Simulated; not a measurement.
# BHf2C2, r2SCAN: a self-consistent calculation at fixed positions

Program: an electronic-structure code (development build), plane waves with its own PAW datasets. The cell is a known structure type with other elements put in, then strained and with its atoms displaced. It was generated, and needn't be a real material.

## Input

Lengths are in Å, energies in eV and positions fractional. Keys for the starting density, mixing and convergence are left out.

```yaml
crystal:
  lattice:
    - [0.012222, 3.282316, -0.038819]
    - [3.306365, 0.012222, -0.009554]
    - [1.674625, 1.709562, -5.389546]
  atoms:
    - { symbol: B, position: [0.009119, 0.998426, 0.993764] }
    - { symbol: Hf, position: [0.356796, 0.342424, 0.308243] }
    - { symbol: Hf, position: [0.637205, 0.656458, 0.697754] }
    - { symbol: C, position: [0.151027, 0.13682, 0.726497] }
    - { symbol: C, position: [0.858793, 0.884242, 0.277508] }
kpoints:
  mp_grid: { grid: [6, 6, 4], shift: [0.0, 0.0, 0.0] }
magnetization:
  spin_polarized: false
scf:
  occupations: { method: fermi_dirac, width: 0.0599 }
  lower_state_search: "off"
hamiltonian:
  pseudopotentials: { kind: paw }
  xc: r2scan
basis:
  ecutwfc: 500
```

## Result

- Free energy: -32129.2961 eV per cell, -6425.8592 eV per atom (its zero depends on the PAW datasets)
- Energy extrapolated to zero smearing: -32129.2853 eV per cell
- Valence electrons: 63
- k-points at the start of the run: 76
- Spin: not polarised

Electrons near each atom are the smooth valence density's integral over a sphere (radii in Å: B 1.15, Hf 1.40, C 1.06). The spheres may overlap, only waves up to 11 Å⁻¹ are summed, and the values aren't ionic charges.

| Atom | Electrons |
|---|---|
| B 1 | 3.62 |
| Hf 2 | 24.26 |
| Hf 3 | 24.26 |
| C 4 | 4.29 |
| C 5 | 4.18 |

Long-wave Fourier components of the smooth valence density, as its integral over the cell times exp(-iG·r), in electrons:

| h k l | d, Å | Re | Im |
|---|---|---|---|
| 0 0 1 | 5.364 | -14.2 | 0.39 |
| 0 1 1 | 3.165 | -17.0 | 0.17 |
| 1 0 1 | 3.159 | -13.3 | -0.18 |
| 0 1 0 | 3.155 | -14.7 | -0.30 |
| 1 0 0 | 3.118 | -18.2 | -0.62 |
| 0 0 2 | 2.682 | -27.6 | 1.14 |
| 1 0 2 | 2.447 | 27.1 | -0.33 |
| 0 1 2 | 2.434 | 25.9 | -0.55 |
| 0 1 -1 | 2.421 | 26.6 | 0.77 |
| 1 0 -1 | 2.390 | 25.1 | 1.00 |
| 1 1 1 | 2.338 | 32.9 | -0.30 |
| 1 -1 0 | 2.321 | 32.5 | 0.51 |
| 1 1 2 | 2.159 | -10.1 | 0.27 |
| 1 -1 1 | 2.140 | -10.9 | 0.06 |

This state isn't known to be the ground state.
